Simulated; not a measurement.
# NaZn4As2, PBE: a self-consistent calculation at fixed positions

Program: an electronic-structure code (development build), plane waves with its own PAW datasets. The cell is a crystal's, with a point defect. It was generated, and needn't be a real material.

## Input

Lengths are in Å, energies in eV and positions fractional. Keys for the starting density, mixing and convergence are left out.

```yaml
crystal:
  lattice:
    - [2.064718, 3.618938, -0.159807]
    - [-2.229987, 3.714356, -0.071568]
    - [-0.176721, -2.795367, 10.90823]
  atoms:
    - { symbol: Na, position: [0.50306, 0.514371, 0.494632] }
    - { symbol: Zn, position: [0.049881, 0.073171, 0.282044] }
    - { symbol: Zn, position: [0.912746, 0.002523, 0.724173] }
    - { symbol: Zn, position: [0.273365, 0.296474, 0.896236] }
    - { symbol: Zn, position: [0.723782, 0.680462, 0.114797] }
    - { symbol: As, position: [0.198512, 0.221687, 0.657719] }
    - { symbol: As, position: [0.03851, 0.978862, 0.009062] }
kpoints:
  mp_grid: { grid: [5, 5, 2], shift: [0.5, 0.0, 0.5] }
magnetization:
  spin_polarized: false
scf:
  occupations: { method: fermi_dirac }
  lower_state_search: "off"
hamiltonian:
  pseudopotentials: { kind: paw }
  xc: pbe
basis:
  ecutwfc: 420
```

## Result

- Free energy: -24474.5419 eV per cell, -3496.3631 eV per atom (its zero depends on the PAW datasets)
- Energy extrapolated to zero smearing: -24474.5150 eV per cell
- Valence electrons: 87
- k-points at the start of the run: 25
- Spin: not polarised

Electrons near each atom are the smooth valence density's integral over a sphere (radii in Å: Na 1.40, Zn 1.40, As 1.40). The spheres may overlap, only waves up to 11 Å⁻¹ are summed, and the values aren't ionic charges.

| Atom | Electrons |
|---|---|
| Na 1 | 8.22 |
| Zn 2 | 10.91 |
| Zn 3 | 11.34 |
| Zn 4 | 11.09 |
| Zn 5 | 11.02 |
| As 6 | 14.21 |
| As 7 | 13.98 |

Long-wave Fourier components of the smooth valence density, as its integral over the cell times exp(-iG·r), in electrons:

| h k l | d, Å | Re | Im |
|---|---|---|---|
| 0 0 1 | 10.807 | 11.6 | 10.5 |
| 0 0 2 | 5.404 | 0.02 | -12.5 |
| 0 1 0 | 3.754 | 17.3 | -13.9 |
| 0 1 -1 | 3.675 | -7.53 | 3.85 |
| 1 1 -1 | 3.662 | 6.87 | 10.2 |
| 0 0 3 | 3.602 | 16.1 | -0.33 |
| 1 0 -1 | 3.593 | -2.04 | 0.47 |
| 1 0 0 | 3.576 | 21.1 | -11.2 |
| 1 1 0 | 3.519 | 6.81 | -10.4 |
| 0 1 1 | 3.431 | 24.6 | 9.95 |
| 1 1 -2 | 3.419 | 14.9 | -5.63 |
| 1 0 -2 | 3.263 | -23.2 | 2.19 |
| 0 1 -2 | 3.257 | -21.8 | 10.5 |
| 1 0 1 | 3.227 | 22.2 | 4.03 |

This state isn't known to be the ground state.
